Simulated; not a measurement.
# O6ZnV2, a composed functional: a self-consistent calculation at fixed positions

Program: an electronic-structure code (development build), plane waves with its own PAW datasets. The cell matches entry 1534159 of the Crystallography Open Database, at 0.994 times its volume per atom.

## Input

Lengths are in Å, energies in eV and positions fractional. Keys for the starting density, mixing and convergence are left out.

```yaml
crystal:
  lattice:
    - [0.0, 3.51867, 0.0]
    - [4.611394, -1.759335, 0.0]
    - [2.4097, 0.0, -6.101749]
  atoms:
    - { symbol: O, position: [0.995, 0.94, 0.716] }
    - { symbol: O, position: [0.055, 0.06, 0.284] }
    - { symbol: O, position: [0.703, 0.384, 0.432] }
    - { symbol: O, position: [0.319, 0.616, 0.568] }
    - { symbol: O, position: [0.703, 0.304, 0.891] }
    - { symbol: O, position: [0.399, 0.696, 0.109] }
    - { symbol: Zn, position: [0.0, 0.0, 0.0] }
    - { symbol: V, position: [0.826, 0.618, 0.653] }
    - { symbol: V, position: [0.208, 0.382, 0.347] }
kpoints:
  mp_grid: { grid: [6, 4, 3], shift: [0.5, 0.5, 0.5] }
magnetization:
  spin_polarized: false
scf:
  occupations: { method: fermi_dirac, width: 0.1033 }
  lower_state_search: "off"
hamiltonian:
  pseudopotentials: { kind: paw }
  xc:
    exchange: { pbe: { weight: 1.0, kappa: 0.927, mu: 0.2776 } }
    correlation: pbesol
basis:
  ecutwfc: 420
```

## Result

- Free energy: -12668.5205 eV per cell, -1407.6134 eV per atom (its zero depends on the PAW datasets)
- Energy extrapolated to zero smearing: -12668.5205 eV per cell
- Valence electrons: 74
- k-points at the start of the run: 36
- Spin: not polarised

Electrons near each atom are the smooth valence density's integral over a sphere (radii in Å: O 0.95, Zn 1.40, V 1.40). The spheres may overlap, only waves up to 11 Å⁻¹ are summed, and the values aren't ionic charges.

| Atom | Electrons |
|---|---|
| O 1 | 5.74 |
| O 2 | 5.74 |
| O 3 | 5.80 |
| O 4 | 5.80 |
| O 5 | 5.71 |
| O 6 | 5.71 |
| Zn 7 | 11.50 |
| V 8 | 14.28 |
| V 9 | 14.28 |

Long-wave Fourier components of the smooth valence density, as the integral over the cell of the density times exp(-iG·r), in electrons:

| h k l | d, Å | Re | Im |
|---|---|---|---|
| 0 0 1 | 6.102 | -6.09 | 0.00 |
| 0 1 1 | 4.338 | 8.99 | 0.00 |
| 0 1 0 | 4.289 | -6.50 | 0.00 |
| 1 0 0 | 3.255 | 15.4 | -0.16 |
| 1 -1 0 | 3.255 | 15.4 | -0.16 |
| 0 1 2 | 3.076 | 24.8 | 0.00 |
| 1 0 1 | 3.054 | -12.8 | 4.59 |
| 1 -1 -1 | 3.054 | -12.8 | 4.59 |
| 0 0 2 | 3.051 | 2.17 | 0.00 |
| 0 1 -1 | 3.025 | 26.7 | 0.00 |
| 1 0 -1 | 2.719 | 16.3 | -1.06 |
| 1 -1 1 | 2.719 | 16.3 | -1.06 |
| 1 0 2 | 2.399 | -2.07 | 2.52 |
| 1 -1 -2 | 2.399 | -2.07 | 2.52 |

This state isn't known to be the ground state.
